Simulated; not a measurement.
# Sc4Cu4, PBE: a self-consistent calculation at fixed positions

Program: an electronic-structure code (development build), plane waves with its own PAW datasets. The cell is strained, with displaced atoms. It was generated, and needn't be a real material.

## Input

Lengths are in Å, energies in eV and positions fractional. Keys for the starting density, mixing and convergence are left out.

```yaml
crystal:
  lattice:
    - [6.42396, 3.215252, -0.034318]
    - [-0.005199, 6.440902, 0.019602]
    - [-0.02206, 0.009801, 3.242665]
  atoms:
    - { symbol: Sc, position: [0.260305, 0.092575, 0.560193] }
    - { symbol: Sc, position: [0.241638, 0.620242, 0.472493] }
    - { symbol: Sc, position: [0.748582, 0.374504, 0.493276] }
    - { symbol: Sc, position: [0.757908, 0.885647, 0.449737] }
    - { symbol: Cu, position: [0.990633, 0.011509, 0.032042] }
    - { symbol: Cu, position: [0.999912, 0.507422, 0.026228] }
    - { symbol: Cu, position: [0.494937, 0.283426, 0.058035] }
    - { symbol: Cu, position: [0.497855, 0.757615, 0.976365] }
kpoints:
  mp_grid: { grid: [3, 3, 6], shift: [0.5, 0.5, 0.0] }
magnetization:
  spin_polarized: false
scf:
  occupations: { method: fermi_dirac }
  lower_state_search: "off"
hamiltonian:
  pseudopotentials: { kind: paw }
  xc: pbe
basis:
  ecutwfc: 420
```

## Result

- Free energy: -35045.6812 eV per cell, -4380.7102 eV per atom (its zero depends on the PAW datasets)
- Energy extrapolated to zero smearing: -35045.5873 eV per cell
- Valence electrons: 120
- k-points at the start of the run: 28
- Spin: not polarised

Electrons near each atom are the smooth valence density's integral over a sphere (radii in Å: Sc 1.40, Cu 1.40). The spheres may overlap, only waves up to 11 Å⁻¹ are summed, and the values aren't ionic charges.

| Atom | Electrons |
|---|---|
| Sc 1 | 9.60 |
| Sc 2 | 9.65 |
| Sc 3 | 9.64 |
| Sc 4 | 9.62 |
| Cu 5 | 18.67 |
| Cu 6 | 18.58 |
| Cu 7 | 18.63 |
| Cu 8 | 18.63 |

Long-wave Fourier components of the smooth valence density, as its integral over the cell times exp(-iG·r), in electrons:

| h k l | d, Å | Re | Im |
|---|---|---|---|
| 1 0 0 | 6.426 | 0.25 | 0.27 |
| 0 1 0 | 5.762 | -1.42 | 0.70 |
| 1 1 0 | 5.755 | 3.82 | 0.78 |
| 1 -1 0 | 3.570 | 0.94 | 0.51 |
| 2 1 0 | 3.564 | -2.57 | 2.96 |
| 0 0 1 | 3.242 | 32.7 | -9.74 |
| 1 2 0 | 3.220 | 32.7 | -11.6 |
| 2 0 0 | 3.213 | 33.4 | 3.87 |
| 1 0 -1 | 2.911 | -2.98 | 2.52 |
| 0 2 0 | 2.881 | 4.65 | 4.28 |
| 1 0 1 | 2.879 | 3.79 | -2.54 |
| 2 2 0 | 2.877 | -3.03 | 4.14 |
| 0 1 1 | 2.840 | -6.82 | 2.25 |
| 1 1 -1 | 2.826 | -10.4 | 1.64 |

This state isn't known to be the ground state.
